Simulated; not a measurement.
# Pd2Cl6Cs2, HSE06: a self-consistent calculation at fixed positions

Program: an electronic-structure code (development build), plane waves with its own PAW datasets. The cell is a known structure type with other elements put in, then strained and with its atoms displaced. It was generated, and needn't be a real material.

## Input

Lengths are in Å, energies in eV and positions fractional. Keys for the starting density, mixing and convergence are left out.

```yaml
crystal:
  lattice:
    - [0.059991, 7.195459, -0.135816]
    - [7.954972, 0.059991, 0.025681]
    - [3.988769, 3.726691, -5.353294]
  atoms:
    - { symbol: Pd, position: [0.003714, 0.000158, 0.000374] }
    - { symbol: Pd, position: [0.504635, 0.510462, 0.98804] }
    - { symbol: Cl, position: [0.220104, 0.215099, 0.008855] }
    - { symbol: Cl, position: [0.226324, 0.784356, 0.997711] }
    - { symbol: Cl, position: [0.781884, 0.777042, 0.001579] }
    - { symbol: Cl, position: [0.782416, 0.229285, 0.002725] }
    - { symbol: Cl, position: [0.708727, 0.714729, 0.572016] }
    - { symbol: Cl, position: [0.289477, 0.283619, 0.421462] }
    - { symbol: Cs, position: [0.752973, 0.254227, 0.490682] }
    - { symbol: Cs, position: [0.249366, 0.747718, 0.500029] }
kpoints:
  mp_grid: { grid: [2, 2, 2], shift: [0, 0, 0] }
magnetization:
  spin_polarized: false
scf:
  occupations: { method: fermi_dirac, width: 0.0111 }
hamiltonian:
  pseudopotentials: { kind: paw }
  xc: hse06
basis:
  ecutwfc: 420
```

## Result

The hybrid ran on the mesh above. Its free energy and density were then corrected to a 3×3×4 mesh, by adding the change that a PBE run showed between the two meshes.

- Free energy: -31793.9188 eV per cell, -3179.3919 eV per atom (its zero depends on the PAW datasets)
- Valence electrons: 96
- k-points at the start of the run: 8
- Spin: not polarised

Electrons near each atom are the smooth valence density's integral over a sphere (radii in Å: Pd 1.40, Cl 1.28, Cs 1.40). The spheres may overlap, only waves up to 11 Å⁻¹ are summed, and the values aren't ionic charges.

| Atom | Electrons |
|---|---|
| Pd 1 | 17.17 |
| Pd 2 | 17.08 |
| Cl 3 | 6.21 |
| Cl 4 | 6.23 |
| Cl 5 | 6.20 |
| Cl 6 | 6.21 |
| Cl 7 | 6.30 |
| Cl 8 | 6.25 |
| Cs 9 | 6.68 |
| Cs 10 | 6.68 |

Long-wave Fourier components of the smooth valence density, as its integral over the cell times exp(-iG·r), in electrons:

| h k l | d, Å | Re | Im |
|---|---|---|---|
| 0 1 0 | 6.382 | 1.66 | 0.96 |
| 0 1 1 | 6.338 | 0.84 | -0.38 |
| 1 0 1 | 6.056 | 2.00 | -1.31 |
| 1 0 0 | 5.848 | 1.57 | -0.01 |
| 1 1 1 | 5.377 | 30.7 | -1.22 |
| 0 0 1 | 5.295 | 31.0 | 0.15 |
| 1 -1 0 | 5.292 | 30.5 | -0.28 |
| 0 2 1 | 3.977 | 28.2 | 0.25 |
| 1 1 2 | 3.818 | 27.9 | 0.06 |
| 1 -1 1 | 3.805 | 27.6 | 0.52 |
| 1 1 0 | 3.730 | 27.5 | -2.57 |
| 1 -1 -1 | 3.684 | 27.4 | -1.00 |
| 2 0 1 | 3.595 | 26.5 | 0.80 |
| 1 2 2 | 3.339 | -5.10 | -0.40 |

This state isn't known to be the ground state.
